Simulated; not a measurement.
# Ga4Mn2Co2, PBE with spin-orbit coupling: a self-consistent calculation at fixed positions

Program: an electronic-structure code (development build), plane waves with its own PAW datasets. The cell is strained, with displaced atoms. It was generated, and needn't be a real material.

## Input

Lengths are in Å, energies in eV and positions fractional. Keys for the starting density, mixing and convergence are left out.

```yaml
crystal:
  lattice:
    - [-5.924966, 2.850377, 2.972947]
    - [2.931719, -0.009939, 2.921358]
    - [2.997152, 2.995087, -0.075372]
  atoms:
    - { symbol: Ga, position: [0.129018, 0.360439, 0.37021] }
    - { symbol: Ga, position: [0.620865, 0.875501, 0.886539] }
    - { symbol: Ga, position: [0.379395, 0.116003, 0.12387] }
    - { symbol: Ga, position: [0.866434, 0.61157, 0.644633] }
    - { symbol: Mn, position: [0.26224, 0.763903, 0.74259] }
    - { symbol: Mn, position: [0.740853, 0.268374, 0.220348] }
    - { symbol: Co, position: [0.006101, 0.000772, 0.016674] }
    - { symbol: Co, position: [0.490319, 0.501058, 0.455866] }
kpoints:
  mp_grid: { grid: [3, 5, 5], shift: [0.0, 0.0, 0.5] }
magnetization:
  noncollinear: true
  spin_orbit: true
scf:
  occupations: { method: fermi_dirac }
hamiltonian:
  pseudopotentials: { kind: paw_fr }
  xc: pbe
basis:
  ecutwfc: 420
```

## Result

- Free energy: -33183.1876 eV per cell, -4147.8985 eV per atom (its zero depends on the PAW datasets)
- Energy extrapolated to zero smearing: -33182.9811 eV per cell
- Valence electrons: 116
- k-points at the start of the run: 38
- Spin: spinor wavefunctions, with every site's spin moment under 0.01 μB

Electrons near each atom are the smooth valence density's integral over a sphere (radii in Å: Ga 1.40, Mn 1.40, Co 1.39). The spheres may overlap, only waves up to 11 Å⁻¹ are summed, and the values aren't ionic charges.

| Atom | Electrons |
|---|---|
| Ga 1 | 12.43 |
| Ga 2 | 12.48 |
| Ga 3 | 12.52 |
| Ga 4 | 12.37 |
| Mn 5 | 14.81 |
| Mn 6 | 14.79 |
| Co 7 | 16.86 |
| Co 8 | 16.94 |

Long-wave Fourier components of the smooth valence density, as its integral over the cell times exp(-iG·r), in electrons:

| h k l | d, Å | Re | Im |
|---|---|---|---|
| 1 0 0 | 6.763 | -2.98 | -1.32 |
| 0 0 1 | 3.627 | 3.77 | -4.93 |
| 1 -1 -1 | 3.563 | -2.48 | 4.33 |
| 0 1 0 | 3.563 | 0.19 | -0.80 |
| 1 0 -1 | 3.501 | 5.15 | 0.97 |
| 1 -1 0 | 3.400 | 4.23 | -1.65 |
| 0 1 1 | 3.384 | 3.62 | 1.72 |
| 2 0 0 | 3.381 | 3.95 | 0.99 |
| 2 -1 -1 | 2.962 | 9.88 | -2.02 |
| 1 0 1 | 2.960 | 8.61 | 5.80 |
| 1 1 0 | 2.952 | 9.64 | -4.51 |
| 2 0 -1 | 2.764 | 4.33 | 2.77 |
| 2 -1 0 | 2.692 | 4.94 | -2.61 |
| 1 1 1 | 2.676 | 1.91 | -4.91 |

A later search on this cell and these settings reached a state 67 meV per atom lower, so the state above isn't the ground state.
